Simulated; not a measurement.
# Sb4As2Ni4, BLYP with spin-orbit coupling: a self-consistent calculation at fixed positions

Program: an electronic-structure code (development build), plane waves with its own PAW datasets. The cell is a known structure type with other elements put in, at an estimated volume. It was generated, and needn't be a real material.

## Input

Lengths are in Å, energies in eV and positions fractional. Keys for the starting density, mixing and convergence are left out.

```yaml
crystal:
  lattice:
    - [0.0, 3.692983, 0.0]
    - [5.013837, -1.846491, 0.0]
    - [-0.043991, 1.846491, -10.537584]
  atoms:
    - { symbol: Sb, position: [0.9548, 0.7341, 0.8245] }
    - { symbol: Sb, position: [0.0452, 0.2659, 0.1755] }
    - { symbol: Sb, position: [0.8119, 0.2259, 0.6021] }
    - { symbol: Sb, position: [0.1881, 0.7741, 0.3979] }
    - { symbol: As, position: [0.3942, 0.7728, 0.9844] }
    - { symbol: As, position: [0.6058, 0.2272, 0.0156] }
    - { symbol: Ni, position: [0.2114, 0.1852, 0.7624] }
    - { symbol: Ni, position: [0.7886, 0.8148, 0.2376] }
    - { symbol: Ni, position: [0.5937, 0.779, 0.5916] }
    - { symbol: Ni, position: [0.4063, 0.221, 0.4084] }
kpoints:
  mp_grid: { grid: [5, 4, 2], shift: [0.0, 0.0, 0.0] }
magnetization:
  noncollinear: true
  spin_orbit: true
scf:
  occupations: { method: methfessel_paxton, width: 0.0154 }
hamiltonian:
  pseudopotentials: { kind: paw_fr }
  xc: blyp
basis:
  ecutwfc: 420
```

## Result

- Free energy: -59137.0377 eV per cell, -5913.7038 eV per atom (its zero depends on the PAW datasets)
- Energy extrapolated to zero smearing: -59137.0375 eV per cell
- Valence electrons: 162
- k-points at the start of the run: 22
- Spin: spinor wavefunctions, with every site's spin moment under 0.01 μB

Electrons near each atom are the smooth valence density's integral over a sphere (radii in Å: Sb 1.40, As 1.40, Ni 1.38). The spheres may overlap, only waves up to 11 Å⁻¹ are summed, and the values aren't ionic charges.

| Atom | Electrons |
|---|---|
| Sb 1 | 13.34 |
| Sb 2 | 13.34 |
| Sb 3 | 13.34 |
| Sb 4 | 13.34 |
| As 5 | 14.35 |
| As 6 | 14.35 |
| Ni 7 | 17.66 |
| Ni 8 | 17.66 |
| Ni 9 | 17.60 |
| Ni 10 | 17.60 |

Long-wave Fourier components of the smooth valence density, as its integral over the cell times exp(-iG·r), in electrons:

| h k l | d, Å | Re | Im |
|---|---|---|---|
| 0 0 1 | 10.538 | -7.98 | 0.00 |
| 0 0 2 | 5.269 | -1.16 | 0.00 |
| 0 1 0 | 5.014 | 23.6 | 0.00 |
| 0 1 -1 | 4.535 | -7.07 | 0.00 |
| 0 1 1 | 4.520 | -1.43 | 0.00 |
| 0 1 -2 | 3.640 | 5.18 | 0.00 |
| 0 1 2 | 3.624 | -13.5 | 0.00 |
| 0 0 3 | 3.513 | 6.17 | 0.00 |
| 1 0 0 | 3.420 | -7.86 | 0.00 |
| 1 -1 1 | 3.420 | -7.86 | 0.00 |
| 1 0 1 | 3.419 | 10.9 | 0.00 |
| 1 -1 0 | 3.419 | 10.9 | 0.00 |
| 1 -1 2 | 3.110 | 1.10 | 0.00 |
| 1 0 -1 | 3.110 | 1.10 | 0.00 |

This state isn't known to be the ground state.
